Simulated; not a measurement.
# Cr2Ni2O6, RPBE +U: a self-consistent calculation at fixed positions

Program: an electronic-structure code (development build), plane waves with its own PAW datasets. The cell is a known structure type with other elements put in, at an estimated volume. It was generated, and needn't be a real material.

## Input

Lengths are in Å, energies in eV and positions fractional. Keys for the starting density, mixing and convergence are left out.

```yaml
crystal:
  lattice:
    - [2.524006, 4.371703, 0.0]
    - [-2.524006, 4.371703, 0.0]
    - [0.0, -2.914468, 4.676705]
  atoms:
    - { symbol: Cr, position: [0.36002, 0.36002, 0.08006], spin: 3.0 }
    - { symbol: Cr, position: [0.63998, 0.63998, 0.91994], spin: -3.0 }
    - { symbol: Ni, position: [0.14758, 0.14758, 0.44274], spin: 2.0 }
    - { symbol: Ni, position: [0.85242, 0.85242, 0.55726], spin: -2.0 }
    - { symbol: O, position: [0.56283, 0.95603, 0.73179] }
    - { symbol: O, position: [0.21293, 0.56283, 0.73179] }
    - { symbol: O, position: [0.95603, 0.21293, 0.73179] }
    - { symbol: O, position: [0.43717, 0.04397, 0.26821] }
    - { symbol: O, position: [0.78707, 0.43717, 0.26821] }
    - { symbol: O, position: [0.04397, 0.78707, 0.26821] }
kpoints:
  mp_grid: { grid: [4, 4, 4], shift: [0.0, 0.0, 0.5] }
magnetization:
  spin_polarized: true
scf:
  occupations: { method: fermi_dirac, width: 0.0112 }
  lower_state_search: "off"
hamiltonian:
  pseudopotentials: { kind: paw }
  xc: rpbe
  hubbard:
    projectors: all-electron-ortho-atomic
    sites:
      - { l: d, u_eff: 2.33, site: 0 }
      - { l: d, u_eff: 2.33, site: 1 }
      - { l: d, u_eff: 3.72, site: 2 }
      - { l: d, u_eff: 3.72, site: 3 }
    double_counting: amf
basis:
  ecutwfc: 420
```

## Result

- Free energy: -21868.8838 eV per cell, -2186.8884 eV per atom (its zero depends on the PAW datasets)
- Energy extrapolated to zero smearing: -21868.8838 eV per cell
- Valence electrons: 100
- k-points at the start of the run: 32 (the crystal's symmetry wasn't imposed)
- Spin: collinear
- Total spin moment of the cell: about 0.0 μB

Electrons near each atom are the smooth valence density's integral over a sphere (radii in Å: Cr 1.40, Ni 1.38, O 0.95). The spheres may overlap, only waves up to 11 Å⁻¹ are summed, and the values aren't ionic charges. The spin moments are the program's own, from other spheres that don't overlap.

| Atom | Electrons | Spin moment, μB |
|---|---|---|
| Cr 1 | 13.18 | 2.26 |
| Cr 2 | 13.18 | -2.26 |
| Ni 3 | 18.53 | 0.51 |
| Ni 4 | 18.52 | -0.50 |
| O 5 | 5.69 | -0.02 |
| O 6 | 5.67 | 0.01 |
| O 7 | 5.68 | 0.00 |
| O 8 | 5.67 | -0.01 |
| O 9 | 5.69 | 0.01 |
| O 10 | 5.68 | 0.00 |

Long-wave Fourier components of the smooth valence density, as the integral over the cell of the density times exp(-iG·r), in electrons:

| h k l | d, Å | Re | Im |
|---|---|---|---|
| 0 0 1 | 4.677 | -12.9 | 0.00 |
| 0 1 0 | 4.174 | 7.02 | 0.00 |
| 1 0 0 | 4.174 | 7.02 | 0.05 |
| 1 1 -1 | 4.174 | 7.02 | 0.06 |
| 0 1 -1 | 3.710 | -15.4 | -0.08 |
| 1 0 -1 | 3.710 | -15.4 | 0.04 |
| 1 1 0 | 3.710 | -15.4 | -0.04 |
| 0 1 1 | 2.736 | -35.3 | 0.06 |
| 1 0 1 | 2.736 | -35.3 | -0.02 |
| 1 1 -2 | 2.736 | -35.3 | 0.04 |
| 1 -1 0 | 2.524 | 29.8 | 0.00 |
| 1 2 -1 | 2.524 | 29.8 | 0.02 |
| 2 1 -1 | 2.524 | 29.8 | 0.02 |
| 0 1 -2 | 2.361 | 1.63 | 0.05 |

This state isn't known to be the ground state.
